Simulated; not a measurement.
# NaScTe2, PBEsol: a self-consistent calculation at fixed positions

Program: an electronic-structure code (development build), plane waves with its own PAW datasets. The cell is strained, with displaced atoms. It was generated, and needn't be a real material.

## Input

Lengths are in Å, energies in eV and positions fractional. Keys for the starting density, mixing and convergence are left out.

```yaml
crystal:
  lattice:
    - [4.280884, 0.002846, -0.014726]
    - [-2.137977, 3.676976, 0.024026]
    - [-2.165821, 1.258945, 7.600594]
  atoms:
    - { symbol: Na, position: [0.997259, 0.984463, 0.999764] }
    - { symbol: Sc, position: [0.502957, 0.494035, 0.501385] }
    - { symbol: Te, position: [0.242211, 0.761863, 0.721823] }
    - { symbol: Te, position: [0.775638, 0.267731, 0.284176] }
kpoints:
  mp_grid: { grid: [5, 5, 3], shift: [0.5, 0.5, 0.0] }
magnetization:
  spin_polarized: false
scf:
  occupations: { method: fermi_dirac }
  lower_state_search: "off"
hamiltonian:
  pseudopotentials: { kind: paw }
  xc: pbesol
basis:
  ecutwfc: 420
```

## Result

- Free energy: -17394.9370 eV per cell, -4348.7342 eV per atom (its zero depends on the PAW datasets)
- Energy extrapolated to zero smearing: -17394.9362 eV per cell
- Valence electrons: 52
- k-points at the start of the run: 38
- Spin: not polarised

Electrons near each atom are the smooth valence density's integral over a sphere (radii in Å: Na 1.40, Sc 1.40, Te 1.40). The spheres may overlap, only waves up to 11 Å⁻¹ are summed, and the values aren't ionic charges.

| Atom | Electrons |
|---|---|
| Na 1 | 8.21 |
| Sc 2 | 9.38 |
| Te 3 | 14.20 |
| Te 4 | 14.20 |

Long-wave Fourier components of the smooth valence density, as its integral over the cell times exp(-iG·r), in electrons:

| h k l | d, Å | Re | Im |
|---|---|---|---|
| 0 0 1 | 7.587 | -7.10 | 0.21 |
| 0 0 2 | 3.794 | -6.24 | 0.68 |
| 1 -1 -1 | 3.656 | 2.27 | -0.11 |
| 1 0 0 | 3.653 | 2.19 | 0.13 |
| 0 1 0 | 3.626 | -0.53 | 0.46 |
| 1 0 -1 | 3.522 | -7.26 | 0.84 |
| 0 1 1 | 3.509 | -6.74 | 3.25 |
| 1 -1 0 | 3.506 | -7.25 | -1.76 |
| 1 -1 -2 | 3.116 | 31.6 | 0.57 |
| 1 0 1 | 3.101 | 31.5 | -1.43 |
| 0 1 -1 | 3.076 | 31.9 | -0.46 |
| 1 0 -2 | 2.874 | 5.62 | 0.00 |
| 0 1 2 | 2.874 | 7.63 | -0.42 |
| 1 -1 1 | 2.856 | 5.53 | -0.02 |

This state isn't known to be the ground state.
